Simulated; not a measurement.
# CaF6Ti, PBE +U: a self-consistent calculation at fixed positions

Program: an electronic-structure code (development build), plane waves with its own PAW datasets. The cell is strained, with displaced atoms. It was generated, and needn't be a real material.

## Input

Lengths are in Å, energies in eV and positions fractional. Keys for the starting density, mixing and convergence are left out.

```yaml
crystal:
  lattice:
    - [2.94777, 1.700306, 4.813635]
    - [-2.950974, 1.703304, 4.814536]
    - [-2.946775, -5.109097, 0.002279]
  atoms:
    - { symbol: Ca, position: [0.00778, 0.493348, 0.505488] }
    - { symbol: F, position: [0.465995, 0.723214, 0.231124] }
    - { symbol: F, position: [0.950017, 0.231558, 0.715054] }
    - { symbol: F, position: [0.958527, 0.231245, 0.235358] }
    - { symbol: F, position: [0.534202, 0.279314, 0.766112] }
    - { symbol: F, position: [0.041628, 0.767344, 0.767829] }
    - { symbol: F, position: [0.035766, 0.77061, 0.274987] }
    - { symbol: Ti, position: [0.010209, 0.995935, 0.006127] }
kpoints:
  mp_grid: { grid: [4, 4, 4], shift: [0.0, 0.5, 0.5] }
magnetization:
  spin_polarized: false
scf:
  occupations: { method: fermi_dirac }
hamiltonian:
  pseudopotentials: { kind: paw }
  xc: pbe
  hubbard:
    projectors: all-electron-ortho-atomic
    sites: [{ species: Ti, l: d, u_eff: 2.15 }]
basis:
  ecutwfc: 420
```

## Result

- Free energy: -9176.4646 eV per cell, -1147.0581 eV per atom (its zero depends on the PAW datasets)
- Energy extrapolated to zero smearing: -9176.4646 eV per cell
- Valence electrons: 64
- k-points at the start of the run: 32
- Spin: not polarised

Electrons near each atom are the smooth valence density's integral over a sphere (radii in Å: Ca 1.40, F 0.96, Ti 1.40). The spheres may overlap, only waves up to 11 Å⁻¹ are summed, and the values aren't ionic charges.

| Atom | Electrons |
|---|---|
| Ca 1 | 8.58 |
| F 2 | 6.71 |
| F 3 | 6.71 |
| F 4 | 6.71 |
| F 5 | 6.70 |
| F 6 | 6.71 |
| F 7 | 6.70 |
| Ti 8 | 11.39 |

Eigenvalues of the Hubbard occupation matrices (for one spin):

- Ti 8 3d: 0.14 0.15 0.15 0.26 0.26

Long-wave Fourier components of the smooth valence density, as its integral over the cell times exp(-iG·r), in electrons:

| h k l | d, Å | Re | Im |
|---|---|---|---|
| 0 0 1 | 4.819 | 1.92 | -0.14 |
| 0 1 0 | 4.818 | 2.40 | -0.09 |
| 1 1 0 | 4.815 | 16.4 | -0.10 |
| 1 0 -1 | 4.814 | 1.95 | -0.12 |
| 1 0 0 | 4.172 | 27.3 | -0.34 |
| 0 1 1 | 4.171 | 27.1 | 0.31 |
| 1 1 -1 | 4.170 | 27.2 | 0.07 |
| 0 1 -1 | 2.952 | 1.53 | 1.64 |
| 1 1 1 | 2.950 | 2.33 | -0.08 |
| 1 -1 -1 | 2.949 | 1.52 | -0.50 |
| 1 2 0 | 2.949 | 2.58 | -0.42 |
| 1 0 -2 | 2.949 | 1.58 | -0.01 |
| 2 1 -1 | 2.947 | 2.59 | -0.77 |
| 1 0 1 | 2.517 | -2.74 | -0.62 |

This state isn't known to be the ground state.
